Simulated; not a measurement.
# ErCs3, PBE: a self-consistent calculation at fixed positions

Program: an electronic-structure code (development build), plane waves with its own PAW datasets. The cell is a known structure type with other elements put in, at an estimated volume. It was generated, and needn't be a real material.

## Input

Lengths are in Å, energies in eV and positions fractional. Keys for the starting density, mixing and convergence are left out.

```yaml
crystal:
  lattice:
    - [5.443364, 0.0, 0.0]
    - [0.0, 5.443364, 0.0]
    - [0.0, 0.0, 5.443364]
  atoms:
    - { symbol: Er, position: [0.0, 0.0, 0.0] }
    - { symbol: Cs, position: [0.0, 0.5, 0.5] }
    - { symbol: Cs, position: [0.5, 0.0, 0.5] }
    - { symbol: Cs, position: [0.5, 0.5, 0.0] }
kpoints:
  mp_grid: { grid: [4, 4, 4], shift: [0.5, 0.5, 0.5] }
magnetization:
  spin_polarized: false
scf:
  occupations: { method: fermi_dirac, width: 0.0558 }
  lower_state_search: "off"
hamiltonian:
  pseudopotentials: { kind: paw }
  xc: pbe
basis:
  ecutwfc: 420
```

## Result

- Free energy: -29094.6386 eV per cell, -7273.6597 eV per atom (its zero depends on the PAW datasets)
- Energy extrapolated to zero smearing: -29094.4698 eV per cell
- Valence electrons: 49
- k-points at the start of the run: 4
- Spin: not polarised

Electrons near each atom are the smooth valence density's integral over a sphere (radii in Å: Er 1.40, Cs 1.40). The spheres may overlap, only waves up to 11 Å⁻¹ are summed, and the values aren't ionic charges.

| Atom | Electrons |
|---|---|
| Er 1 | 20.04 |
| Cs 2 | 6.73 |
| Cs 3 | 6.73 |
| Cs 4 | 6.73 |

Long-wave Fourier components of the smooth valence density, as its integral over the cell times exp(-iG·r), in electrons:

| h k l | d, Å | Re | Im |
|---|---|---|---|
| 0 0 1 | 5.443 | 12.8 | 0.00 |
| 0 1 0 | 5.443 | 12.8 | 0.00 |
| 1 0 0 | 5.443 | 12.8 | 0.00 |
| 0 1 1 | 3.849 | 12.2 | 0.00 |
| 0 1 -1 | 3.849 | 12.2 | 0.00 |
| 1 0 1 | 3.849 | 12.2 | 0.00 |
| 1 0 -1 | 3.849 | 12.2 | 0.00 |
| 1 1 0 | 3.849 | 12.2 | 0.00 |
| 1 -1 0 | 3.849 | 12.2 | 0.00 |
| 1 1 1 | 3.143 | 24.6 | 0.00 |
| 1 1 -1 | 3.143 | 24.6 | 0.00 |
| 1 -1 1 | 3.143 | 24.6 | 0.00 |
| 1 -1 -1 | 3.143 | 24.6 | 0.00 |
| 0 0 2 | 2.722 | 20.9 | 0.00 |

This state isn't known to be the ground state.
